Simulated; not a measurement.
# Te4In2Br2, r2SCAN: a self-consistent calculation at fixed positions

Program: an electronic-structure code (development build), plane waves with its own PAW datasets. The cell is a known structure type with other elements put in, then strained and with its atoms displaced. It was generated, and needn't be a real material.

## Input

Lengths are in Å, energies in eV and positions fractional. Keys for the starting density, mixing and convergence are left out.

```yaml
crystal:
  lattice:
    - [-0.034485, 6.704696, -0.09626]
    - [6.626774, -0.034485, 0.184931]
    - [3.11485, 3.429472, -6.496309]
  atoms:
    - { symbol: Te, position: [0.3695, 0.372659, 0.735931] }
    - { symbol: Te, position: [0.6155, 0.134815, 0.255582] }
    - { symbol: Te, position: [0.864224, 0.843457, 0.780664] }
    - { symbol: Te, position: [0.146871, 0.627784, 0.233045] }
    - { symbol: In, position: [0.490425, 0.492757, 0.992855] }
    - { symbol: In, position: [0.247373, 0.751412, 0.507916] }
    - { symbol: Br, position: [0.012806, 0.988048, 0.003921] }
    - { symbol: Br, position: [0.753924, 0.266108, 0.484295] }
kpoints:
  mp_grid: { grid: [3, 3, 3], shift: [0.0, 0.0, 0.5] }
magnetization:
  spin_polarized: false
scf:
  occupations: { method: methfessel_paxton, width: 0.0128 }
  lower_state_search: "off"
hamiltonian:
  pseudopotentials: { kind: paw }
  xc: r2scan
basis:
  ecutwfc: 500
```

## Result

- Free energy: -44786.6501 eV per cell, -5598.3313 eV per atom (its zero depends on the PAW datasets)
- Energy extrapolated to zero smearing: -44786.6501 eV per cell
- Valence electrons: 104
- k-points at the start of the run: 14
- Spin: not polarised

Electrons near each atom are the smooth valence density's integral over a sphere (radii in Å: Te 1.40, In 1.40, Br 1.40). The spheres may overlap, only waves up to 11 Å⁻¹ are summed, and the values aren't ionic charges.

| Atom | Electrons |
|---|---|
| Te 1 | 14.04 |
| Te 2 | 14.03 |
| Te 3 | 14.09 |
| Te 4 | 14.09 |
| In 5 | 11.44 |
| In 6 | 11.38 |
| Br 7 | 6.08 |
| Br 8 | 6.07 |

Long-wave Fourier components of the smooth valence density, as its integral over the cell times exp(-iG·r), in electrons:

| h k l | d, Å | Re | Im |
|---|---|---|---|
| 0 0 1 | 6.531 | 2.49 | 0.12 |
| 0 1 0 | 6.040 | -8.24 | 6.57 |
| 1 0 1 | 6.033 | -2.78 | 6.66 |
| 1 0 0 | 5.896 | -7.31 | -7.96 |
| 0 1 1 | 5.777 | -6.91 | -3.22 |
| 1 -1 0 | 4.731 | 0.07 | -2.65 |
| 1 1 1 | 4.688 | 0.02 | -1.82 |
| 1 -1 1 | 3.945 | 28.0 | 45.2 |
| 1 1 0 | 3.844 | 24.2 | 44.9 |
| 1 1 2 | 3.774 | 26.6 | -43.2 |
| 0 1 -1 | 3.734 | -1.53 | 0.31 |
| 1 -1 -1 | 3.727 | 24.6 | -43.9 |
| 1 0 2 | 3.700 | -10.7 | -3.20 |
| 1 0 -1 | 3.605 | -1.36 | 4.41 |

This state isn't known to be the ground state.
